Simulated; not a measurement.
# P4Cu2Y2, RPBE: a self-consistent calculation at fixed positions

Program: an electronic-structure code (development build), plane waves with its own PAW datasets. The cell is strained, with displaced atoms. It was generated, and needn't be a real material.

## Input

Lengths are in Å, energies in eV and positions fractional. Keys for the starting density, mixing and convergence are left out.

```yaml
crystal:
  lattice:
    - [2.658332, 2.546175, -0.023203]
    - [2.740451, -2.627417, -0.090338]
    - [0.208061, -0.121709, -9.74417]
  atoms:
    - { symbol: P, position: [0.277128, 0.20663, 0.999896] }
    - { symbol: P, position: [0.767153, 0.769361, 0.996013] }
    - { symbol: Cu, position: [0.276496, 0.213628, 0.514172] }
    - { symbol: Cu, position: [0.755555, 0.749361, 0.504814] }
    - { symbol: "Y", position: [0.251659, 0.754581, 0.757463] }
    - { symbol: "Y", position: [0.759667, 0.256875, 0.237318] }
    - { symbol: P, position: [0.254964, 0.760863, 0.334078] }
    - { symbol: P, position: [0.72682, 0.233712, 0.66122] }
kpoints:
  mp_grid: { grid: [5, 5, 2], shift: [0.0, 0.0, 0.5] }
magnetization:
  spin_polarized: false
scf:
  occupations: { method: fermi_dirac, width: 0.02 }
  lower_state_search: "off"
hamiltonian:
  pseudopotentials: { kind: paw }
  xc: rpbe
basis:
  ecutwfc: 420
```

## Result

- Free energy: -24013.7523 eV per cell, -3001.7190 eV per atom (its zero depends on the PAW datasets)
- Energy extrapolated to zero smearing: -24013.7505 eV per cell
- Valence electrons: 80
- k-points at the start of the run: 25
- Spin: not polarised

Electrons near each atom are the smooth valence density's integral over a sphere (radii in Å: P 1.39, Cu 1.40, Y 1.40). The spheres may overlap, only waves up to 11 Å⁻¹ are summed, and the values aren't ionic charges.

| Atom | Electrons |
|---|---|
| P 1 | 4.47 |
| P 2 | 4.46 |
| Cu 3 | 18.90 |
| Cu 4 | 18.82 |
| Y 5 | 9.02 |
| Y 6 | 8.98 |
| P 7 | 4.73 |
| P 8 | 4.91 |

Long-wave Fourier components of the smooth valence density, as its integral over the cell times exp(-iG·r), in electrons:

| h k l | d, Å | Re | Im |
|---|---|---|---|
| 0 0 1 | 9.735 | -31.2 | 2.27 |
| 0 0 2 | 4.868 | 21.4 | -4.48 |
| 0 1 0 | 3.790 | 4.98 | 0.52 |
| 1 0 0 | 3.678 | -2.37 | 0.18 |
| 0 1 1 | 3.590 | -10.3 | 0.32 |
| 0 1 -1 | 3.477 | 4.52 | -1.39 |
| 1 0 1 | 3.453 | 11.1 | -0.96 |
| 1 0 -1 | 3.428 | -6.75 | 0.79 |
| 0 0 3 | 3.245 | -23.4 | 5.61 |
| 0 1 2 | 3.061 | -2.58 | -0.10 |
| 1 0 2 | 2.950 | 0.51 | 1.12 |
| 0 1 -2 | 2.924 | 9.66 | 1.06 |
| 1 0 -2 | 2.919 | -4.57 | 0.01 |
| 1 1 0 | 2.697 | -18.4 | -0.69 |

This state isn't known to be the ground state.
